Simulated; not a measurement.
# CdSi, r2SCAN: a self-consistent calculation at fixed positions

Program: an electronic-structure code (development build), plane waves with its own PAW datasets. The cell is a known structure type with other elements put in, then strained and with its atoms displaced. It was generated, and needn't be a real material.

## Input

Lengths are in Å, energies in eV and positions fractional. Keys for the starting density, mixing and convergence are left out.

```yaml
crystal:
  lattice:
    - [0.051668, 2.837285, 2.846896]
    - [2.838009, 0.016093, 2.882471]
    - [2.882912, 2.917764, -0.028811]
  atoms:
    - { symbol: Cd, position: [0.014404, 0.96905, 0.074652] }
    - { symbol: Si, position: [0.498982, 0.477682, 0.50622] }
kpoints:
  mp_grid: { grid: [6, 6, 5], shift: [0.5, 0.5, 0.5] }
magnetization:
  spin_polarized: false
scf:
  occupations: { method: fermi_dirac }
  lower_state_search: "off"
hamiltonian:
  pseudopotentials: { kind: paw }
  xc: r2scan
basis:
  ecutwfc: 500
```

## Result

- Free energy: -8905.8267 eV per cell, -4452.9134 eV per atom (its zero depends on the PAW datasets)
- Energy extrapolated to zero smearing: -8905.8076 eV per cell
- Valence electrons: 24
- k-points at the start of the run: 90
- Spin: not polarised

Electrons near each atom are the smooth valence density's integral over a sphere (radii in Å: Cd 1.40, Si 1.40). The spheres may overlap, only waves up to 11 Å⁻¹ are summed, and the values aren't ionic charges.

| Atom | Electrons |
|---|---|
| Cd 1 | 18.74 |
| Si 2 | 2.95 |

Long-wave Fourier components of the smooth valence density, as its integral over the cell times exp(-iG·r), in electrons:

| h k l | d, Å | Re | Im |
|---|---|---|---|
| 0 0 1 | 3.362 | 11.5 | -6.49 |
| 1 1 1 | 3.318 | 12.1 | -5.27 |
| 0 1 0 | 3.292 | 12.7 | 2.57 |
| 1 0 0 | 3.239 | 12.8 | -1.29 |
| 1 1 0 | 2.878 | 13.8 | 1.48 |
| 1 0 1 | 2.868 | 11.9 | -6.95 |
| 0 1 1 | 2.833 | 13.2 | -3.43 |
| 0 1 -1 | 2.055 | 7.56 | 5.89 |
| 1 1 2 | 2.051 | 6.42 | -7.04 |
| 1 2 1 | 2.022 | 9.25 | -1.59 |
| 1 0 -1 | 2.016 | 8.70 | 3.45 |
| 2 1 1 | 2.009 | 8.37 | -4.09 |
| 1 -1 0 | 1.982 | 8.77 | -2.57 |
| 1 0 2 | 1.755 | 4.11 | -6.64 |

This state isn't known to be the ground state.
